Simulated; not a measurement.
# ClLuO4Bi2, PBE: a self-consistent calculation at fixed positions

Program: an electronic-structure code (development build), plane waves with its own PAW datasets. The cell is strained, with displaced atoms. It was generated, and needn't be a real material.

## Input

Lengths are in Å, energies in eV and positions fractional. Keys for the starting density, mixing and convergence are left out.

```yaml
crystal:
  lattice:
    - [3.860976, 0.007151, 0.000592]
    - [0.007151, 3.866584, -0.003249]
    - [0.001371, -0.007526, 8.940584]
  atoms:
    - { symbol: Cl, position: [0.005514, 0.037504, 0.511679] }
    - { symbol: Lu, position: [0.018057, 0.970133, 0.002478] }
    - { symbol: O, position: [0.52088, 0.048937, 0.850186] }
    - { symbol: O, position: [0.035259, 0.49399, 0.862531] }
    - { symbol: O, position: [0.554743, 0.937623, 0.164784] }
    - { symbol: O, position: [0.009402, 0.526812, 0.171266] }
    - { symbol: Bi, position: [0.52354, 0.425105, 0.731653] }
    - { symbol: Bi, position: [0.479362, 0.616667, 0.283853] }
kpoints:
  mp_grid: { grid: [5, 5, 2], shift: [0.0, 0.0, 0.5] }
magnetization:
  spin_polarized: false
scf:
  occupations: { method: gaussian, width: 0.057 }
  lower_state_search: "off"
hamiltonian:
  pseudopotentials: { kind: paw }
  xc: pbe
basis:
  ecutwfc: 420
```

## Result

- Free energy: -42875.9491 eV per cell, -5359.4936 eV per atom (its zero depends on the PAW datasets)
- Energy extrapolated to zero smearing: -42875.9491 eV per cell
- Valence electrons: 86
- k-points at the start of the run: 25
- Spin: not polarised

Electrons near each atom are the smooth valence density's integral over a sphere (radii in Å: Cl 1.28, Lu 1.40, O 0.95, Bi 1.40). The spheres may overlap, only waves up to 11 Å⁻¹ are summed, and the values aren't ionic charges.

| Atom | Electrons |
|---|---|
| Cl 1 | 6.20 |
| Lu 2 | 22.91 |
| O 3 | 5.89 |
| O 4 | 5.72 |
| O 5 | 6.06 |
| O 6 | 5.73 |
| Bi 7 | 13.19 |
| Bi 8 | 13.73 |

Long-wave Fourier components of the smooth valence density, as its integral over the cell times exp(-iG·r), in electrons:

| h k l | d, Å | Re | Im |
|---|---|---|---|
| 0 0 1 | 8.941 | 25.6 | -0.71 |
| 0 0 2 | 4.470 | -2.52 | 1.80 |
| 0 1 0 | 3.867 | 7.01 | 5.72 |
| 1 0 0 | 3.861 | 4.94 | -1.22 |
| 0 1 -1 | 3.551 | 2.56 | 4.99 |
| 0 1 1 | 3.547 | 30.1 | 3.08 |
| 1 0 1 | 3.545 | 16.6 | -2.24 |
| 1 0 -1 | 3.544 | 18.7 | -0.78 |
| 0 0 3 | 2.980 | 3.89 | 2.86 |
| 0 1 -2 | 2.927 | 30.8 | 2.45 |
| 1 0 2 | 2.922 | 36.8 | -5.26 |
| 0 1 2 | 2.922 | 32.3 | -1.88 |
| 1 0 -2 | 2.921 | 32.5 | -0.47 |
| 1 1 0 | 2.737 | 15.3 | 2.00 |

This state isn't known to be the ground state.
